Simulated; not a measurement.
# NbCoF6, r2SCAN: a self-consistent calculation at fixed positions

Program: an electronic-structure code (development build), plane waves with its own PAW datasets. The cell is a known structure type with other elements put in, at an estimated volume. It was generated, and needn't be a real material.

## Input

Lengths are in Å, energies in eV and positions fractional. Keys for the starting density, mixing and convergence are left out.

```yaml
crystal:
  lattice:
    - [0.0, 5.518032, 0.0]
    - [5.518032, 0.0, 0.0]
    - [2.759016, 2.759016, -4.209588]
  atoms:
    - { symbol: Nb, position: [0.0, 0.0, 0.0] }
    - { symbol: Co, position: [0.5, 0.5, 0.0] }
    - { symbol: F, position: [0.244, 0.244, 0.0] }
    - { symbol: F, position: [0.244, 0.756, 0.0] }
    - { symbol: F, position: [0.756, 0.756, 0.0] }
    - { symbol: F, position: [0.756, 0.244, 0.0] }
    - { symbol: F, position: [0.216, 0.216, 0.568] }
    - { symbol: F, position: [0.784, 0.784, 0.432] }
kpoints:
  mp_grid: { grid: [4, 4, 4], shift: [0.0, 0.0, 0.0] }
magnetization:
  spin_polarized: false
scf:
  occupations: { method: tetrahedron }
  lower_state_search: "off"
hamiltonian:
  pseudopotentials: { kind: paw }
  xc: r2scan
basis:
  ecutwfc: 500
```

## Result

- Free energy: -14556.4584 eV per cell, -1819.5573 eV per atom (its zero depends on the PAW datasets)
- Valence electrons: 72
- k-points at the start of the run: 13
- Spin: not polarised

Electrons near each atom are the smooth valence density's integral over a sphere (radii in Å: Nb 1.40, Co 1.39, F 0.96). The spheres may overlap, only waves up to 11 Å⁻¹ are summed, and the values aren't ionic charges.

| Atom | Electrons |
|---|---|
| Nb 1 | 12.72 |
| Co 2 | 16.48 |
| F 3 | 6.80 |
| F 4 | 6.80 |
| F 5 | 6.80 |
| F 6 | 6.80 |
| F 7 | 6.81 |
| F 8 | 6.81 |

Long-wave Fourier components of the smooth valence density, as its integral over the cell times exp(-iG·r), in electrons:

| h k l | d, Å | Re | Im |
|---|---|---|---|
| 0 1 0 | 4.615 | -1.81 | 0.00 |
| 0 1 1 | 4.615 | -1.81 | 0.00 |
| 1 0 0 | 4.615 | -1.81 | 0.00 |
| 1 0 1 | 4.615 | -1.81 | 0.00 |
| 0 0 1 | 4.210 | 36.4 | 0.00 |
| 1 1 1 | 3.902 | 34.4 | 0.00 |
| 1 -1 0 | 3.902 | 34.4 | 0.00 |
| 1 1 0 | 2.862 | 8.83 | 0.00 |
| 1 1 2 | 2.862 | 8.83 | 0.00 |
| 1 -1 1 | 2.862 | 8.83 | 0.00 |
| 1 -1 -1 | 2.862 | 8.83 | 0.00 |
| 0 2 1 | 2.759 | 7.74 | 0.00 |
| 2 0 1 | 2.759 | 7.74 | 0.00 |
| 0 1 2 | 2.502 | -11.1 | 0.00 |

This state isn't known to be the ground state.
